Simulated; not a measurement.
# Pb2CoZnO6, r2SCAN: a self-consistent calculation at fixed positions

Program: an electronic-structure code (development build), plane waves with its own PAW datasets. The cell is a known structure type with other elements put in, then strained and with its atoms displaced. It was generated, and needn't be a real material.

## Input

Lengths are in Å, energies in eV and positions fractional. Keys for the starting density, mixing and convergence are left out.

```yaml
crystal:
  lattice:
    - [-2.645119, 2.623126, 3.792329]
    - [2.649997, -2.72735, 3.869498]
    - [2.642688, 2.724918, -3.866048]
  atoms:
    - { symbol: Pb, position: [0.268377, 0.761803, 0.512533] }
    - { symbol: Pb, position: [0.749908, 0.262241, 0.508155] }
    - { symbol: Co, position: [0.999262, 0.007318, 0.003864] }
    - { symbol: Zn, position: [0.478247, 0.503062, 0.005185] }
    - { symbol: O, position: [0.253003, 0.263732, 0.510403] }
    - { symbol: O, position: [0.264641, 0.719505, 0.996755] }
    - { symbol: O, position: [0.734789, 0.75727, 0.490234] }
    - { symbol: O, position: [0.742238, 0.247634, 0.991893] }
    - { symbol: O, position: [0.234566, 0.230616, 0.982405] }
    - { symbol: O, position: [0.729283, 0.742879, 0.969707] }
kpoints:
  mp_grid: { grid: [4, 4, 5], shift: [0.5, 0.5, 0.0] }
magnetization:
  spin_polarized: false
scf:
  occupations: { method: fermi_dirac }
  lower_state_search: "off"
hamiltonian:
  pseudopotentials: { kind: paw }
  xc: r2scan
basis:
  ecutwfc: 500
```

## Result

- Free energy: -35702.4542 eV per cell, -3570.2454 eV per atom (its zero depends on the PAW datasets)
- Energy extrapolated to zero smearing: -35702.3457 eV per cell
- Valence electrons: 93
- k-points at the start of the run: 40
- Spin: not polarised

Electrons near each atom are the smooth valence density's integral over a sphere (radii in Å: Pb 1.40, Co 1.39, Zn 1.40, O 0.95). The spheres may overlap, only waves up to 11 Å⁻¹ are summed, and the values aren't ionic charges.

| Atom | Electrons |
|---|---|
| Pb 1 | 11.75 |
| Pb 2 | 11.74 |
| Co 3 | 17.77 |
| Zn 4 | 13.73 |
| O 5 | 5.68 |
| O 6 | 5.81 |
| O 7 | 5.69 |
| O 8 | 5.65 |
| O 9 | 5.70 |
| O 10 | 5.64 |

Long-wave Fourier components of the smooth valence density, as its integral over the cell times exp(-iG·r), in electrons:

| h k l | d, Å | Re | Im |
|---|---|---|---|
| 0 1 -1 | 4.442 | 4.12 | -0.53 |
| 0 1 0 | 4.357 | 3.76 | -0.48 |
| 1 0 -1 | 4.352 | 5.14 | -1.22 |
| 1 0 0 | 4.329 | 1.97 | -1.22 |
| 1 1 -1 | 3.830 | 14.9 | 2.13 |
| 1 -1 0 | 3.763 | 14.9 | 4.40 |
| 0 0 1 | 3.760 | 14.8 | 2.39 |
| 0 2 -1 | 2.712 | 24.8 | -4.62 |
| 1 1 -2 | 2.708 | 24.5 | 2.63 |
| 1 -1 1 | 2.673 | 24.2 | 2.05 |
| 1 1 0 | 2.659 | 24.2 | -1.99 |
| 2 0 -1 | 2.658 | 23.8 | 2.78 |
| 1 -1 -1 | 2.646 | 24.0 | 2.86 |
| 1 2 -2 | 2.329 | 1.69 | -1.64 |

This state isn't known to be the ground state.
